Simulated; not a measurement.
# CoGa8N9, r2SCAN: a self-consistent calculation at fixed positions

Program: an electronic-structure code (development build), plane waves with its own PAW datasets. The cell is a slab in vacuum. It was generated, and needn't be a real material.

## Input

Lengths are in Å, energies in eV and positions fractional. Keys for the starting density, mixing and convergence are left out.

```yaml
crystal:
  lattice:
    - [9.75900012, 0.0, 0.0]
    - [-4.87950006, 8.45154202, 0.0]
    - [0.0, 0.0, 12.0]
  atoms:
    - { symbol: Co, position: [0.0, 0.0, 0.5], spin: 3.0 }
    - { symbol: Ga, position: [0.0, 0.333333333, 0.5] }
    - { symbol: Ga, position: [0.0, 0.666666667, 0.5] }
    - { symbol: Ga, position: [0.333333333, 0.0, 0.5] }
    - { symbol: Ga, position: [0.333333333, 0.333333333, 0.5] }
    - { symbol: Ga, position: [0.333333333, 0.666666667, 0.5] }
    - { symbol: Ga, position: [0.666666667, 0.0, 0.5] }
    - { symbol: Ga, position: [0.666666667, 0.333333333, 0.5] }
    - { symbol: Ga, position: [0.666666667, 0.666666667, 0.5] }
    - { symbol: "N", position: [0.118402473, 0.236804946, 0.5] }
    - { symbol: "N", position: [0.111111111, 0.555555556, 0.5] }
    - { symbol: "N", position: [0.118402473, 0.881597527, 0.5] }
    - { symbol: "N", position: [0.444444444, 0.222222222, 0.5] }
    - { symbol: "N", position: [0.444444444, 0.555555556, 0.5] }
    - { symbol: "N", position: [0.444444444, 0.888888889, 0.5] }
    - { symbol: "N", position: [0.777777778, 0.222222222, 0.5] }
    - { symbol: "N", position: [0.777777778, 0.555555556, 0.5] }
    - { symbol: "N", position: [0.763195054, 0.881597527, 0.5] }
kpoints:
  mp_grid: { grid: [2, 2, 1], shift: [0.0, 0.0, 0.0] }
magnetization:
  spin_polarized: true
scf:
  occupations: { method: fermi_dirac, width: 0.0152 }
hamiltonian:
  pseudopotentials: { kind: paw }
  xc: r2scan
basis:
  ecutwfc: 500
total_charge: -1
```

## Result

- Free energy: -38917.6713 eV per cell, -2162.0928 eV per atom (its zero depends on the PAW datasets)
- Energy extrapolated to zero smearing: -38917.6713 eV per cell
- Valence electrons: 167
- k-points at the start of the run: 4 (the crystal's symmetry wasn't imposed)
- Spin: collinear
- Total spin moment of the cell: about 3.0 μB

Electrons near each atom are the smooth valence density's integral over a sphere (radii in Å: Co 1.39, Ga 1.40, N 1.02). The spheres may overlap, only waves up to 11 Å⁻¹ are summed, and the values aren't ionic charges. The spin moments are the program's own, from other spheres that don't overlap.

| Atom | Electrons | Spin moment, μB |
|---|---|---|
| Co 1 | 16.46 | 2.40 |
| Ga 2 | 12.89 | 0.00 |
| Ga 3 | 12.90 | 0.00 |
| Ga 4 | 12.89 | 0.00 |
| Ga 5 | 12.89 | 0.00 |
| Ga 6 | 12.76 | 0.00 |
| Ga 7 | 12.89 | 0.00 |
| Ga 8 | 12.78 | 0.00 |
| Ga 9 | 12.90 | 0.00 |
| N 10 | 4.99 | 0.08 |
| N 11 | 4.98 | 0.01 |
| N 12 | 4.99 | 0.06 |
| N 13 | 4.98 | 0.00 |
| N 14 | 4.98 | 0.01 |
| N 15 | 4.98 | 0.02 |
| N 16 | 4.98 | 0.00 |
| N 17 | 4.98 | 0.00 |
| N 18 | 4.99 | 0.06 |

Long-wave Fourier components of the smooth valence density, as its integral over the cell times exp(-iG·r), in electrons:

| h k l | d, Å | Re | Im |
|---|---|---|---|
| 0 0 1 | 12.000 | -162 | 0.00 |
| 0 1 0 | 8.451 | 3.40 | 0.35 |
| 1 0 0 | 8.451 | 3.40 | -0.33 |
| 1 -1 0 | 8.451 | 3.40 | 0.33 |
| 0 1 1 | 6.910 | -3.34 | -0.33 |
| 0 1 -1 | 6.910 | -3.34 | -0.33 |
| 1 0 1 | 6.910 | -3.33 | 0.32 |
| 1 0 -1 | 6.910 | -3.33 | 0.32 |
| 1 -1 1 | 6.910 | -3.33 | -0.32 |
| 1 -1 -1 | 6.910 | -3.33 | -0.32 |
| 0 0 2 | 6.000 | 150 | 0.00 |
| 0 1 2 | 4.893 | 3.17 | 0.28 |
| 0 1 -2 | 4.893 | 3.17 | 0.28 |
| 1 0 2 | 4.893 | 3.17 | -0.28 |

This state isn't known to be the ground state.
